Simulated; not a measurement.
# Re2Mg4, PBE: a self-consistent calculation at fixed positions

Program: an electronic-structure code (development build), plane waves with its own PAW datasets. The cell is a known structure type with other elements put in, at an estimated volume. It was generated, and needn't be a real material.

## Input

Lengths are in Å, energies in eV and positions fractional. Keys for the starting density, mixing and convergence are left out.

```yaml
crystal:
  lattice:
    - [0.0, 3.954332, 3.954332]
    - [3.954332, 0.0, 3.954332]
    - [3.954332, 3.954332, 0.0]
  atoms:
    - { symbol: Re, position: [0.0, 0.0, 0.0] }
    - { symbol: Re, position: [0.25, 0.25, 0.25] }
    - { symbol: Mg, position: [0.625, 0.625, 0.625] }
    - { symbol: Mg, position: [0.125, 0.625, 0.625] }
    - { symbol: Mg, position: [0.625, 0.625, 0.125] }
    - { symbol: Mg, position: [0.625, 0.125, 0.625] }
kpoints:
  mp_grid: { grid: [4, 4, 4], shift: [0.0, 0.0, 0.0] }
magnetization:
  spin_polarized: false
scf:
  occupations: { method: cold, width: 0.0415 }
  lower_state_search: "off"
hamiltonian:
  pseudopotentials: { kind: paw }
  xc: pbe
basis:
  ecutwfc: 420
```

## Result

- Free energy: -29424.9795 eV per cell, -4904.1633 eV per atom (its zero depends on the PAW datasets)
- Energy extrapolated to zero smearing: -29424.9757 eV per cell
- Valence electrons: 70
- k-points at the start of the run: 8
- Spin: not polarised

Electrons near each atom are the smooth valence density's integral over a sphere (radii in Å: Re 1.40, Mg 1.40). The spheres may overlap, only waves up to 11 Å⁻¹ are summed, and the values aren't ionic charges.

| Atom | Electrons |
|---|---|
| Re 1 | 13.01 |
| Re 2 | 13.01 |
| Mg 3 | 9.03 |
| Mg 4 | 9.03 |
| Mg 5 | 9.03 |
| Mg 6 | 9.03 |

Long-wave Fourier components of the smooth valence density, as its integral over the cell times exp(-iG·r), in electrons:

| h k l | d, Å | Re | Im |
|---|---|---|---|
| 0 0 1 | 4.566 | -0.41 | 0.41 |
| 0 1 0 | 4.566 | -0.41 | 0.41 |
| 1 0 0 | 4.566 | -0.41 | 0.41 |
| 1 1 1 | 4.566 | -0.41 | -0.41 |
| 1 -1 0 | 2.796 | 14.9 | 0.00 |
| 0 1 -1 | 2.796 | 14.9 | 0.00 |
| 1 0 -1 | 2.796 | 14.9 | 0.00 |
| 1 2 1 | 2.796 | 14.9 | 0.00 |
| 2 1 1 | 2.796 | 14.9 | 0.00 |
| 1 1 2 | 2.796 | 14.9 | 0.00 |
| 0 2 1 | 2.385 | 15.0 | 15.0 |
| 2 0 1 | 2.385 | 15.0 | 15.0 |
| 1 1 -1 | 2.385 | 15.0 | -15.0 |
| 1 2 0 | 2.385 | 15.0 | 15.0 |

This state isn't known to be the ground state.
